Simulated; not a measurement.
# NBa2H, LDA with spin-orbit coupling: a self-consistent calculation at fixed positions

Program: an electronic-structure code (development build), plane waves with its own PAW datasets. The cell is strained, with displaced atoms. It was generated, and needn't be a real material.

## Input

Lengths are in Å, energies in eV and positions fractional. Keys for the starting density, mixing and convergence are left out.

```yaml
crystal:
  lattice:
    - [3.949482, 0.010411, -0.017317]
    - [-1.965725, 3.426144, -0.009634]
    - [-0.035392, -2.323402, 6.743327]
  atoms:
    - { symbol: "N", position: [0.51901, 0.028049, 0.534024] }
    - { symbol: Ba, position: [0.246761, 0.542767, 0.715912] }
    - { symbol: Ba, position: [0.825942, 0.561839, 0.287849] }
    - { symbol: H, position: [0.026783, 0.03766, 0.011696] }
kpoints:
  mp_grid: { grid: [5, 6, 3], shift: [0.5, 0.0, 0.5] }
magnetization:
  noncollinear: true
  spin_orbit: true
scf:
  occupations: { method: fermi_dirac }
hamiltonian:
  pseudopotentials: { kind: paw_fr }
  xc: lda
basis:
  ecutwfc: 420
```

## Result

- Free energy: -11960.0470 eV per cell, -2990.0117 eV per atom (its zero depends on the PAW datasets)
- Energy extrapolated to zero smearing: -11960.0448 eV per cell
- Valence electrons: 26
- k-points at the start of the run: 46
- Spin: spinor wavefunctions, with every site's spin moment under 0.01 μB

Electrons near each atom are the smooth valence density's integral over a sphere (radii in Å: N 1.02, Ba 1.40, H 0.66). The spheres may overlap, only waves up to 11 Å⁻¹ are summed, and the values aren't ionic charges.

| Atom | Electrons |
|---|---|
| N 1 | 4.69 |
| Ba 2 | 7.51 |
| Ba 3 | 7.41 |
| H 4 | 0.58 |

Long-wave Fourier components of the smooth valence density, as its integral over the cell times exp(-iG·r), in electrons:

| h k l | d, Å | Re | Im |
|---|---|---|---|
| 0 0 1 | 6.731 | -7.29 | 1.07 |
| 0 1 -1 | 3.389 | -1.76 | -0.72 |
| 1 0 0 | 3.375 | -1.04 | -0.18 |
| 1 -1 0 | 3.369 | -4.62 | -0.29 |
| 0 0 2 | 3.365 | -3.14 | -1.56 |
| 1 0 -1 | 3.261 | -3.16 | 1.98 |
| 0 1 0 | 3.238 | -2.91 | 1.68 |
| 1 -1 1 | 3.233 | -2.62 | -1.23 |
| 0 1 -2 | 2.852 | 9.64 | -0.93 |
| 1 -1 -1 | 2.832 | 10.2 | 1.70 |
| 1 0 1 | 2.821 | 9.26 | -2.57 |
| 1 0 -2 | 2.631 | -1.25 | -1.11 |
| 1 -1 2 | 2.605 | 0.85 | 1.22 |
| 0 1 1 | 2.601 | -0.85 | 0.45 |

This state isn't known to be the ground state.
